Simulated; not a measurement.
# O4BBrBi2, a composed functional: a self-consistent calculation at fixed positions

Program: an electronic-structure code (development build), plane waves with its own PAW datasets. The cell is a known structure type with other elements put in, then strained and with its atoms displaced. It was generated, and needn't be a real material.

## Input

Lengths are in Å, energies in eV and positions fractional. Keys for the starting density, mixing and convergence are left out.

```yaml
crystal:
  lattice:
    - [3.598761, 0.002211, 0.074155]
    - [0.002211, 3.593293, 0.030468]
    - [0.171166, 0.070327, 8.22469]
  atoms:
    - { symbol: O, position: [0.446712, 0.012373, 0.836403] }
    - { symbol: O, position: [0.033498, 0.476759, 0.843647] }
    - { symbol: O, position: [0.477508, 0.99503, 0.156483] }
    - { symbol: O, position: [0.023897, 0.494675, 0.145237] }
    - { symbol: B, position: [0.016846, 0.01643, 0.984603] }
    - { symbol: Br, position: [0.990396, 0.998865, 0.484481] }
    - { symbol: Bi, position: [0.513193, 0.527432, 0.723029] }
    - { symbol: Bi, position: [0.451965, 0.513538, 0.281649] }
kpoints:
  mp_grid: { grid: [3, 3, 1], shift: [0, 0, 0] }
magnetization:
  spin_polarized: false
scf:
  occupations: { method: fermi_dirac, width: 0.0427 }
hamiltonian:
  pseudopotentials: { kind: paw }
  xc: { exchange: pbesol, correlation: pbesol, exx: { coeff: 0.232 } }
basis:
  ecutwfc: 420
```

## Result

The hybrid ran on the mesh above. Its free energy and density were then corrected to a 5×5×3 mesh, by adding the change that a PBEsol run showed between the two meshes.

- Free energy: -29709.0720 eV per cell, -3713.6340 eV per atom (its zero depends on the PAW datasets)
- Valence electrons: 64
- k-points at the start of the run: 5
- Spin: not polarised

Electrons near each atom are the smooth valence density's integral over a sphere (radii in Å: O 0.95, B 1.15, Br 1.40, Bi 1.40). The spheres may overlap, only waves up to 11 Å⁻¹ are summed, and the values aren't ionic charges.

| Atom | Electrons |
|---|---|
| O 1 | 5.79 |
| O 2 | 5.77 |
| O 3 | 5.73 |
| O 4 | 5.71 |
| B 5 | 1.79 |
| Br 6 | 6.27 |
| Bi 7 | 13.31 |
| Bi 8 | 13.28 |

Long-wave Fourier components of the smooth valence density, as its integral over the cell times exp(-iG·r), in electrons:

| h k l | d, Å | Re | Im |
|---|---|---|---|
| 0 0 1 | 8.219 | 4.33 | 0.01 |
| 0 0 2 | 4.109 | -20.7 | 1.19 |
| 1 0 0 | 3.596 | -12.8 | -5.94 |
| 0 1 0 | 3.593 | -13.2 | 1.13 |
| 1 0 1 | 3.346 | -0.61 | -2.53 |
| 0 1 1 | 3.313 | 0.80 | -1.35 |
| 0 1 -1 | 3.272 | 0.49 | -0.89 |
| 1 0 -1 | 3.246 | 3.62 | -1.75 |
| 1 0 2 | 2.764 | 19.0 | 3.20 |
| 0 0 3 | 2.740 | -10.3 | -2.26 |
| 0 1 2 | 2.728 | 16.2 | -1.13 |
| 0 1 -2 | 2.682 | 13.8 | -1.52 |
| 1 0 -2 | 2.652 | 14.2 | 2.30 |
| 1 1 0 | 2.543 | -0.43 | -1.30 |

This state isn't known to be the ground state.
